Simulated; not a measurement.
# Sn2Zr2F12, a composed functional: a self-consistent calculation at fixed positions

Program: an electronic-structure code (development build), plane waves with its own PAW datasets. The cell is a slab in vacuum. It was generated, and needn't be a real material.

## Input

Lengths are in Å, energies in eV and positions fractional. Keys for the starting density, mixing and convergence are left out.

```yaml
crystal:
  lattice:
    - [6.75738, 0.0, 0.0]
    - [-0.20542, 5.367812, 0.0]
    - [0.0, 0.0, 22.86332542]
  atoms:
    - { symbol: Sn, position: [0.358378, 0.047129, 0.60142746] }
    - { symbol: Sn, position: [0.067863, 0.982161, 0.4645076] }
    - { symbol: Zr, position: [0.56284, 0.477304, 0.46416605] }
    - { symbol: Zr, position: [0.847562, 0.532588, 0.60907498] }
    - { symbol: F, position: [0.414382, 0.207982, 0.51248191] }
    - { symbol: F, position: [0.731325, 0.2163, 0.41405144] }
    - { symbol: F, position: [0.008734, 0.809727, 0.55716971] }
    - { symbol: F, position: [0.147282, 0.779375, 0.37177444] }
    - { symbol: F, position: [0.615469, 0.701263, 0.54417018] }
    - { symbol: F, position: [0.537951, 0.695722, 0.38245915] }
    - { symbol: F, position: [0.826363, 0.320514, 0.52345145] }
    - { symbol: F, position: [0.347542, 0.30575, 0.40442255] }
    - { symbol: F, position: [0.307047, 0.685463, 0.48436809] }
    - { symbol: F, position: [0.851732, 0.701318, 0.45072898] }
    - { symbol: F, position: [0.104266, 0.34347, 0.59055079] }
    - { symbol: F, position: [0.565583, 0.342994, 0.62822556] }
kpoints:
  mp_grid: { grid: [3, 4, 1], shift: [0.0, 0.5, 0.0] }
magnetization:
  spin_polarized: false
scf:
  occupations: { method: fermi_dirac, width: 0.03 }
  lower_state_search: "off"
hamiltonian:
  pseudopotentials: { kind: paw }
  xc: { exchange: { b88: 0.47, rpw86: 0.53 }, correlation: lda }
efield:
  axis: 3
  dipole_correction: true
  amplitude: -0.14
basis:
  ecutwfc: 420
```

## Result

- Free energy: -30617.2165 eV per cell, -1913.5760 eV per atom (its zero depends on the PAW datasets)
- Energy extrapolated to zero smearing: -30617.1769 eV per cell
- Valence electrons: 136
- k-points at the start of the run: 6
- Spin: not polarised

Electrons near each atom are the smooth valence density's integral over a sphere (radii in Å: Sn 1.40, Zr 1.40, F 0.96). The spheres may overlap, only waves up to 11 Å⁻¹ are summed, and the values aren't ionic charges.

| Atom | Electrons |
|---|---|
| Sn 1 | 11.90 |
| Sn 2 | 11.88 |
| Zr 3 | 9.85 |
| Zr 4 | 9.73 |
| F 5 | 6.75 |
| F 6 | 6.63 |
| F 7 | 6.70 |
| F 8 | 6.44 |
| F 9 | 6.71 |
| F 10 | 6.52 |
| F 11 | 6.68 |
| F 12 | 6.59 |
| F 13 | 6.72 |
| F 14 | 6.72 |
| F 15 | 6.70 |
| F 16 | 6.73 |

Long-wave Fourier components of the smooth valence density, as its integral over the cell times exp(-iG·r), in electrons:

| h k l | d, Å | Re | Im |
|---|---|---|---|
| 0 0 1 | 22.863 | -118 | 4.34 |
| 0 0 2 | 11.432 | 73.5 | -5.47 |
| 0 0 3 | 7.621 | -22.7 | 2.56 |
| 1 0 0 | 6.752 | -7.29 | -0.77 |
| 1 0 1 | 6.476 | 2.56 | 1.36 |
| 1 0 -1 | 6.476 | 7.89 | -1.11 |
| 1 0 2 | 5.814 | 2.39 | -1.38 |
| 1 0 -2 | 5.814 | -2.99 | 4.30 |
| 0 0 4 | 5.716 | -13.6 | 2.75 |
| 0 1 0 | 5.368 | -10.1 | 0.05 |
| 0 1 1 | 5.226 | 17.6 | -2.48 |
| 0 1 -1 | 5.226 | -1.42 | 1.79 |
| 1 0 3 | 5.054 | -4.19 | 1.41 |
| 1 0 -3 | 5.054 | -4.56 | -7.46 |

This state isn't known to be the ground state.
